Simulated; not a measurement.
# Co8Mo4B15, revPBE: a self-consistent calculation at fixed positions

Program: an electronic-structure code (development build), plane waves with its own PAW datasets. The cell is a crystal's, with a point defect. It was generated, and needn't be a real material.

## Input

Lengths are in Å, energies in eV and positions fractional. Keys for the starting density, mixing and convergence are left out.

```yaml
crystal:
  lattice:
    - [3.052821, 0.002412, 6.065969]
    - [6.232622, -0.009071, -0.064773]
    - [1.56477, 6.267883, -1.533548]
  atoms:
    - { symbol: Co, position: [0.100119, 0.35105, 0.373655] }
    - { symbol: Co, position: [0.093938, 0.873512, 0.368148] }
    - { symbol: Co, position: [0.576288, 0.119754, 0.359451] }
    - { symbol: Co, position: [0.580527, 0.622972, 0.370056] }
    - { symbol: Co, position: [0.412758, 0.368136, 0.638032] }
    - { symbol: Co, position: [0.414376, 0.878989, 0.643011] }
    - { symbol: Co, position: [0.905188, 0.163636, 0.62488] }
    - { symbol: Co, position: [0.90271, 0.622328, 0.630111] }
    - { symbol: Mo, position: [0.227995, 0.408089, 0.008355] }
    - { symbol: Mo, position: [0.240685, 0.886541, 0.990452] }
    - { symbol: Mo, position: [0.745557, 0.117981, 0.014019] }
    - { symbol: Mo, position: [0.752938, 0.626365, 0.996941] }
    - { symbol: B, position: [0.175265, 0.230601, 0.750954] }
    - { symbol: B, position: [0.191594, 0.716999, 0.745702] }
    - { symbol: B, position: [0.676824, 0.475336, 0.747918] }
    - { symbol: B, position: [0.690251, 0.969826, 0.756895] }
    - { symbol: B, position: [0.31604, 0.037268, 0.247342] }
    - { symbol: B, position: [0.32483, 0.523616, 0.264538] }
    - { symbol: B, position: [0.810691, 0.279032, 0.255992] }
    - { symbol: B, position: [0.80679, 0.79727, 0.251889] }
    - { symbol: B, position: [0.460094, 0.042468, 0.894635] }
    - { symbol: B, position: [0.471401, 0.546164, 0.88543] }
    - { symbol: B, position: [0.974158, 0.275885, 0.881617] }
    - { symbol: B, position: [0.98183, 0.796157, 0.891642] }
    - { symbol: B, position: [0.023921, 0.219738, 0.121875] }
    - { symbol: B, position: [0.041112, 0.696364, 0.112145] }
    - { symbol: B, position: [0.530347, 0.968615, 0.102054] }
kpoints:
  mp_grid: { grid: [3, 4, 3], shift: [0.0, 0.5, 0.5] }
magnetization:
  spin_polarized: false
scf:
  occupations: { method: fermi_dirac, width: 0.0334 }
  lower_state_search: "off"
hamiltonian:
  pseudopotentials: { kind: paw }
  xc: revpbe
basis:
  ecutwfc: 420
```

## Result

- Free energy: -63229.5653 eV per cell, -2341.8358 eV per atom (its zero depends on the PAW datasets)
- Energy extrapolated to zero smearing: -63229.5372 eV per cell
- Valence electrons: 237
- k-points at the start of the run: 18
- Spin: not polarised

Electrons near each atom are the smooth valence density's integral over a sphere (radii in Å: Co 1.39, Mo 1.40, B 1.15). The spheres may overlap, only waves up to 11 Å⁻¹ are summed, and the values aren't ionic charges.

| Atom | Electrons |
|---|---|
| Co 1 | 16.96 |
| Co 2 | 16.85 |
| Co 3 | 16.91 |
| Co 4 | 16.80 |
| Co 5 | 16.92 |
| Co 6 | 17.00 |
| Co 7 | 16.94 |
| Co 8 | 16.87 |
| Mo 9 | 13.59 |
| Mo 10 | 13.49 |
| Mo 11 | 13.47 |
| Mo 12 | 13.36 |
| B 13 | 3.42 |
| B 14 | 3.29 |
| B 15 | 3.30 |
| B 16 | 3.21 |
| B 17 | 3.26 |
| B 18 | 3.07 |
| B 19 | 3.08 |
| B 20 | 3.28 |
| B 21 | 4.11 |
| B 22 | 3.40 |
| B 23 | 3.95 |
| B 24 | 4.10 |
| B 25 | 3.89 |
| B 26 | 4.12 |
| B 27 | 4.19 |

Long-wave Fourier components of the smooth valence density, as its integral over the cell times exp(-iG·r), in electrons:

| h k l | d, Å | Re | Im |
|---|---|---|---|
| 0 0 1 | 6.272 | -23.3 | 1.31 |
| 1 0 0 | 5.928 | 1.36 | -2.16 |
| 1 1 0 | 5.471 | -4.93 | -4.30 |
| 0 1 0 | 5.313 | 1.27 | -2.57 |
| 1 0 -1 | 4.921 | 4.36 | 1.36 |
| 0 1 1 | 4.880 | 2.06 | 0.29 |
| 1 1 1 | 4.362 | 3.43 | 4.86 |
| 1 1 -1 | 3.919 | -4.77 | 5.40 |
| 1 0 1 | 3.879 | 1.54 | -0.95 |
| 0 1 -1 | 3.542 | 3.12 | 8.97 |
| 2 1 0 | 3.365 | 3.65 | -5.06 |
| 1 -1 -1 | 3.365 | -5.34 | 3.56 |
| 1 -1 0 | 3.256 | -3.90 | 1.84 |
| 0 1 2 | 3.172 | -5.75 | 3.90 |

This state isn't known to be the ground state.
